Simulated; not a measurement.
# VZnSr2O6, PBE: a self-consistent calculation at fixed positions

Program: an electronic-structure code (development build), plane waves with its own PAW datasets. The cell is a known structure type with other elements put in, then strained and with its atoms displaced. It was generated, and needn't be a real material.

## Input

Lengths are in Å, energies in eV and positions fractional. Keys for the starting density, mixing and convergence are left out.

```yaml
crystal:
  lattice:
    - [-0.015025, 4.138211, 4.078438]
    - [3.963674, 0.006958, 4.056455]
    - [3.983427, 4.135981, -0.012795]
  atoms:
    - { symbol: V, position: [0.003939, 0.996056, 0.991701] }
    - { symbol: Zn, position: [0.503806, 0.487251, 0.506763] }
    - { symbol: Sr, position: [0.256702, 0.258908, 0.239786] }
    - { symbol: Sr, position: [0.755958, 0.75208, 0.749384] }
    - { symbol: O, position: [0.755085, 0.253297, 0.247567] }
    - { symbol: O, position: [0.25648, 0.747358, 0.250192] }
    - { symbol: O, position: [0.245799, 0.750191, 0.757039] }
    - { symbol: O, position: [0.742962, 0.248433, 0.756841] }
    - { symbol: O, position: [0.249094, 0.25166, 0.752757] }
    - { symbol: O, position: [0.754283, 0.75984, 0.243797] }
kpoints:
  mp_grid: { grid: [4, 4, 4], shift: [0.0, 0.0, 0.5] }
magnetization:
  spin_polarized: false
scf:
  occupations: { method: fermi_dirac }
  lower_state_search: "off"
hamiltonian:
  pseudopotentials: { kind: paw }
  xc: pbe
basis:
  ecutwfc: 420
```

## Result

- Free energy: -16731.0099 eV per cell, -1673.1010 eV per atom (its zero depends on the PAW datasets)
- Energy extrapolated to zero smearing: -16730.9111 eV per cell
- Valence electrons: 81
- k-points at the start of the run: 32
- Spin: not polarised

Electrons near each atom are the smooth valence density's integral over a sphere (radii in Å: V 1.40, Zn 1.40, Sr 1.40, O 0.95). The spheres may overlap, only waves up to 11 Å⁻¹ are summed, and the values aren't ionic charges.

| Atom | Electrons |
|---|---|
| V 1 | 12.62 |
| Zn 2 | 11.85 |
| Sr 3 | 7.97 |
| Sr 4 | 7.97 |
| O 5 | 5.58 |
| O 6 | 5.55 |
| O 7 | 5.61 |
| O 8 | 5.59 |
| O 9 | 5.59 |
| O 10 | 5.58 |

Long-wave Fourier components of the smooth valence density, as its integral over the cell times exp(-iG·r), in electrons:

| h k l | d, Å | Re | Im |
|---|---|---|---|
| 1 0 0 | 4.705 | 0.30 | -0.01 |
| 0 0 1 | 4.702 | 1.57 | 0.95 |
| 1 1 1 | 4.681 | 0.04 | 0.38 |
| 0 1 0 | 4.671 | 0.16 | -0.56 |
| 1 0 1 | 4.134 | 17.2 | -0.26 |
| 1 1 0 | 4.074 | 17.3 | 1.97 |
| 0 1 1 | 3.981 | 17.2 | 1.02 |
| 2 1 1 | 2.905 | 16.2 | -0.39 |
| 0 1 -1 | 2.898 | 16.1 | 0.31 |
| 1 1 2 | 2.869 | 16.0 | 0.95 |
| 1 -1 0 | 2.866 | 16.0 | -1.04 |
| 1 0 -1 | 2.860 | 16.0 | -0.81 |
| 1 2 1 | 2.835 | 15.8 | 1.75 |
| 2 0 1 | 2.483 | 0.08 | 0.68 |

This state isn't known to be the ground state.
